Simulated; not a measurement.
# SmPd2Ge2, PBE: a self-consistent calculation at fixed positions

Program: an electronic-structure code (development build), plane waves with its own PAW datasets. The cell is a known structure type with other elements put in, then strained and with its atoms displaced. It was generated, and needn't be a real material.

## Input

Lengths are in Å, energies in eV and positions fractional. Keys for the starting density, mixing and convergence are left out.

```yaml
crystal:
  lattice:
    - [0.020934, 4.227631, 0.005384]
    - [4.220159, 0.020934, -0.027012]
    - [2.1539, 2.117634, -5.188136]
  atoms:
    - { symbol: Sm, position: [0.982358, 0.981936, 0.016534] }
    - { symbol: Pd, position: [0.725289, 0.264494, 0.502931] }
    - { symbol: Pd, position: [0.251915, 0.733253, 0.489425] }
    - { symbol: Ge, position: [0.419772, 0.354839, 0.232701] }
    - { symbol: Ge, position: [0.61905, 0.582782, 0.764233] }
kpoints:
  mp_grid: { grid: [5, 5, 4], shift: [0.5, 0.0, 0.5] }
magnetization:
  spin_polarized: false
scf:
  occupations: { method: fermi_dirac }
  lower_state_search: "off"
hamiltonian:
  pseudopotentials: { kind: paw }
  xc: pbe
basis:
  ecutwfc: 420
```

## Result

- Free energy: -30779.2415 eV per cell, -6155.8483 eV per atom (its zero depends on the PAW datasets)
- Energy extrapolated to zero smearing: -30778.8136 eV per cell
- Valence electrons: 80
- k-points at the start of the run: 50
- Spin: not polarised

Electrons near each atom are the smooth valence density's integral over a sphere (radii in Å: Sm 1.40, Pd 1.40, Ge 1.40). The spheres may overlap, only waves up to 11 Å⁻¹ are summed, and the values aren't ionic charges.

| Atom | Electrons |
|---|---|
| Sm 1 | 13.67 |
| Pd 2 | 17.48 |
| Pd 3 | 17.50 |
| Ge 4 | 13.37 |
| Ge 5 | 13.30 |

Long-wave Fourier components of the smooth valence density, as its integral over the cell times exp(-iG·r), in electrons:

| h k l | d, Å | Re | Im |
|---|---|---|---|
| 0 0 1 | 5.177 | -15.9 | -2.03 |
| 0 1 1 | 3.925 | -1.07 | -3.07 |
| 1 0 0 | 3.917 | -9.37 | 3.21 |
| 1 0 1 | 3.910 | -2.64 | 1.84 |
| 0 1 0 | 3.890 | -8.35 | -2.05 |
| 1 1 1 | 3.002 | 4.49 | 0.25 |
| 1 -1 0 | 2.972 | 3.99 | -7.51 |
| 0 1 2 | 2.688 | 14.6 | 1.40 |
| 1 0 -1 | 2.677 | 19.1 | 0.58 |
| 1 0 2 | 2.670 | 19.8 | -1.98 |
| 0 1 -1 | 2.655 | 18.7 | 3.54 |
| 1 1 2 | 2.605 | 27.1 | 2.65 |
| 1 -1 -1 | 2.590 | 30.3 | 0.51 |
| 0 0 2 | 2.588 | 10.1 | -0.88 |

This state isn't known to be the ground state.
